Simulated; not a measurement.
# O6Bi2TeMg, a composed functional: a self-consistent calculation at fixed positions

Program: an electronic-structure code (development build), plane waves with its own PAW datasets. The cell is a known structure type with other elements put in, at an estimated volume. It was generated, and needn't be a real material.

## Input

Lengths are in Å, energies in eV and positions fractional. Keys for the starting density, mixing and convergence are left out.

```yaml
crystal:
  lattice:
    - [0.0, 3.992961, 3.992961]
    - [3.992961, 0.0, 3.992961]
    - [3.992961, 3.992961, 0.0]
  atoms:
    - { symbol: O, position: [0.7392, 0.2608, 0.2608] }
    - { symbol: O, position: [0.2608, 0.7392, 0.2608] }
    - { symbol: O, position: [0.2608, 0.7392, 0.7392] }
    - { symbol: O, position: [0.7392, 0.2608, 0.7392] }
    - { symbol: O, position: [0.2608, 0.2608, 0.7392] }
    - { symbol: O, position: [0.7392, 0.7392, 0.2608] }
    - { symbol: Bi, position: [0.25, 0.25, 0.25] }
    - { symbol: Bi, position: [0.75, 0.75, 0.75] }
    - { symbol: Te, position: [0.5, 0.5, 0.5] }
    - { symbol: Mg, position: [0.0, 0.0, 0.0] }
kpoints:
  mp_grid: { grid: [2, 2, 2], shift: [0, 0, 0] }
magnetization:
  spin_polarized: false
scf:
  occupations: { method: fermi_dirac }
hamiltonian:
  pseudopotentials: { kind: paw }
  xc:
    exchange: pbe
    correlation: pbe
    exx: { coeff: 0.231, omega: 0.109 }
basis:
  ecutwfc: 420
```

## Result

The hybrid ran on the mesh above. Its free energy and density were then corrected to a 4×4×4 mesh, by adding the change that a PBE run showed between the two meshes.

- Free energy: -37106.1052 eV per cell, -3710.6105 eV per atom (its zero depends on the PAW datasets)
- Valence electrons: 92
- k-points at the start of the run: 3
- Spin: not polarised

Electrons near each atom are the smooth valence density's integral over a sphere (radii in Å: O 0.95, Bi 1.40, Te 1.40, Mg 1.40). The spheres may overlap, only waves up to 11 Å⁻¹ are summed, and the values aren't ionic charges.

| Atom | Electrons |
|---|---|
| O 1 | 5.76 |
| O 2 | 5.76 |
| O 3 | 5.76 |
| O 4 | 5.76 |
| O 5 | 5.76 |
| O 6 | 5.76 |
| Bi 7 | 12.49 |
| Bi 8 | 12.49 |
| Te 9 | 15.49 |
| Mg 10 | 9.54 |

Long-wave Fourier components of the smooth valence density, as its integral over the cell times exp(-iG·r), in electrons:

| h k l | d, Å | Re | Im |
|---|---|---|---|
| 0 0 1 | 4.611 | -5.94 | 0.00 |
| 0 1 0 | 4.611 | -5.94 | 0.00 |
| 1 0 0 | 4.611 | -5.94 | 0.00 |
| 1 1 1 | 4.611 | -5.94 | 0.00 |
| 0 1 1 | 3.993 | 9.44 | 0.00 |
| 1 0 1 | 3.993 | 9.44 | 0.00 |
| 1 1 0 | 3.993 | 9.44 | 0.00 |
| 0 1 -1 | 2.823 | 21.6 | 0.00 |
| 1 0 -1 | 2.823 | 21.6 | 0.00 |
| 1 1 2 | 2.823 | 21.6 | 0.00 |
| 1 2 1 | 2.823 | 21.6 | 0.00 |
| 1 -1 0 | 2.823 | 21.6 | 0.00 |
| 2 1 1 | 2.823 | 21.6 | 0.00 |
| 0 1 2 | 2.408 | -0.56 | 0.00 |

This state isn't known to be the ground state.
